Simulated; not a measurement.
# Dy2Sb4Ag2, PBE: a self-consistent calculation at fixed positions

Program: an electronic-structure code (development build), plane waves with its own PAW datasets. The cell is strained, with displaced atoms. It was generated, and needn't be a real material.

## Input

Lengths are in Å, energies in eV and positions fractional. Keys for the starting density, mixing and convergence are left out.

```yaml
crystal:
  lattice:
    - [4.179909, 0.003701, 0.018812]
    - [0.003701, 4.187265, -0.059175]
    - [0.046106, -0.145032, 10.297703]
  atoms:
    - { symbol: Dy, position: [0.253533, 0.236707, 0.266995] }
    - { symbol: Dy, position: [0.748327, 0.751197, 0.731766] }
    - { symbol: Sb, position: [0.253327, 0.236215, 0.811967] }
    - { symbol: Sb, position: [0.734385, 0.774458, 0.183093] }
    - { symbol: Ag, position: [0.746384, 0.262527, 0.002374] }
    - { symbol: Ag, position: [0.22003, 0.741329, 0.002935] }
    - { symbol: Sb, position: [0.750762, 0.256564, 0.48622] }
    - { symbol: Sb, position: [0.230508, 0.755889, 0.49797] }
kpoints:
  mp_grid: { grid: [4, 4, 2], shift: [0.0, 0.5, 0.0] }
magnetization:
  spin_polarized: false
scf:
  occupations: { method: fermi_dirac, width: 0.1059 }
  lower_state_search: "off"
hamiltonian:
  pseudopotentials: { kind: paw }
  xc: pbe
basis:
  ecutwfc: 420
```

## Result

- Free energy: -62327.0342 eV per cell, -7790.8793 eV per atom (its zero depends on the PAW datasets)
- Energy extrapolated to zero smearing: -62326.2413 eV per cell
- Valence electrons: 138
- k-points at the start of the run: 16
- Spin: not polarised

Electrons near each atom are the smooth valence density's integral over a sphere (radii in Å: Dy 1.40, Sb 1.40, Ag 1.40). The spheres may overlap, only waves up to 11 Å⁻¹ are summed, and the values aren't ionic charges.

| Atom | Electrons |
|---|---|
| Dy 1 | 18.02 |
| Dy 2 | 17.96 |
| Sb 3 | 13.26 |
| Sb 4 | 13.30 |
| Ag 5 | 18.16 |
| Ag 6 | 18.16 |
| Sb 7 | 13.22 |
| Sb 8 | 13.22 |

Long-wave Fourier components of the smooth valence density, as its integral over the cell times exp(-iG·r), in electrons:

| h k l | d, Å | Re | Im |
|---|---|---|---|
| 0 0 1 | 10.294 | 15.2 | -1.86 |
| 0 0 2 | 5.147 | 7.43 | 0.55 |
| 0 1 0 | 4.186 | 2.01 | -0.03 |
| 1 0 0 | 4.180 | 2.08 | 0.28 |
| 0 1 -1 | 3.916 | 9.60 | 1.85 |
| 1 0 1 | 3.885 | -8.45 | 1.27 |
| 1 0 -1 | 3.861 | 9.64 | -0.47 |
| 0 1 1 | 3.840 | -11.6 | -1.56 |
| 0 0 3 | 3.431 | -1.11 | -5.03 |
| 0 1 -2 | 3.293 | -25.8 | 0.93 |
| 1 0 2 | 3.259 | 22.7 | 1.15 |
| 1 0 -2 | 3.231 | -13.5 | 0.19 |
| 0 1 2 | 3.204 | 16.2 | 0.34 |
| 1 1 0 | 2.961 | -0.31 | 1.76 |

This state isn't known to be the ground state.
